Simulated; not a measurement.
# Sb2Cu3O6Br2, r2SCAN: a self-consistent calculation at fixed positions

Program: an electronic-structure code (development build), plane waves with its own PAW datasets. The cell is a known structure type with other elements put in, then strained and with its atoms displaced. It was generated, and needn't be a real material.

## Input

Lengths are in Å, energies in eV and positions fractional. Keys for the starting density, mixing and convergence are left out.

```yaml
crystal:
  lattice:
    - [-7.970329, 0.051227, 0.008777]
    - [-1.338702, -3.048688, 4.339453]
    - [-1.377923, 3.087963, 4.354896]
  atoms:
    - { symbol: Sb, position: [0.764493, 0.673874, 0.650574] }
    - { symbol: Sb, position: [0.260319, 0.338368, 0.334385] }
    - { symbol: Cu, position: [0.626159, 0.106401, 0.066114] }
    - { symbol: Cu, position: [0.333947, 0.909066, 0.909093] }
    - { symbol: O, position: [0.623841, 0.417222, 0.745719] }
    - { symbol: O, position: [0.377438, 0.150742, 0.599755] }
    - { symbol: O, position: [0.382879, 0.61008, 0.226904] }
    - { symbol: O, position: [0.654382, 0.7705, 0.40397] }
    - { symbol: Cu, position: [0.472952, 0.489159, 0.548809] }
    - { symbol: O, position: [0.364461, 0.154933, 0.086719] }
    - { symbol: O, position: [0.62265, 0.829813, 0.846513] }
    - { symbol: Br, position: [0.884509, 0.193812, 0.220938] }
    - { symbol: Br, position: [0.126702, 0.758112, 0.822657] }
kpoints:
  mp_grid: { grid: [3, 4, 4], shift: [0.0, 0.5, 0.5] }
magnetization:
  spin_polarized: false
scf:
  occupations: { method: cold, width: 0.0103 }
  lower_state_search: "off"
hamiltonian:
  pseudopotentials: { kind: paw }
  xc: r2scan
total_charge: 2
basis:
  ecutwfc: 500
```

## Result

- Free energy: -41890.3420 eV per cell, -3222.3340 eV per atom (its zero depends on the PAW datasets)
- Energy extrapolated to zero smearing: -41890.3420 eV per cell
- Valence electrons: 135
- k-points at the start of the run: 24
- Spin: not polarised

Electrons near each atom are the smooth valence density's integral over a sphere (radii in Å: Sb 1.40, Cu 1.40, O 0.95, Br 1.40). The spheres may overlap, only waves up to 11 Å⁻¹ are summed, and the values aren't ionic charges.

| Atom | Electrons |
|---|---|
| Sb 1 | 14.99 |
| Sb 2 | 14.08 |
| Cu 3 | 18.42 |
| Cu 4 | 19.27 |
| O 5 | 5.86 |
| O 6 | 5.86 |
| O 7 | 5.79 |
| O 8 | 5.88 |
| Cu 9 | 19.19 |
| O 10 | 5.68 |
| O 11 | 5.85 |
| Br 12 | 5.86 |
| Br 13 | 5.99 |

Long-wave Fourier components of the smooth valence density, as its integral over the cell times exp(-iG·r), in electrons:

| h k l | d, Å | Re | Im |
|---|---|---|---|
| 1 0 0 | 7.605 | -53.9 | -5.41 |
| 0 0 1 | 5.025 | 3.50 | 8.13 |
| 0 1 0 | 5.001 | 1.72 | 0.35 |
| 1 0 1 | 4.594 | -7.37 | -8.50 |
| 1 1 0 | 4.532 | -6.81 | 3.40 |
| 1 1 1 | 4.380 | 17.4 | 1.10 |
| 0 1 1 | 4.346 | 18.1 | -3.57 |
| 1 -1 0 | 3.896 | 8.93 | -4.97 |
| 1 0 -1 | 3.880 | 6.19 | 2.64 |
| 2 0 0 | 3.802 | -14.7 | 6.43 |
| 2 1 1 | 3.412 | -9.57 | -5.11 |
| 1 -1 -1 | 3.364 | -75.7 | -5.75 |
| 2 0 1 | 3.338 | -7.07 | -6.61 |
| 2 1 0 | 3.298 | -11.2 | -9.73 |

This state isn't known to be the ground state.
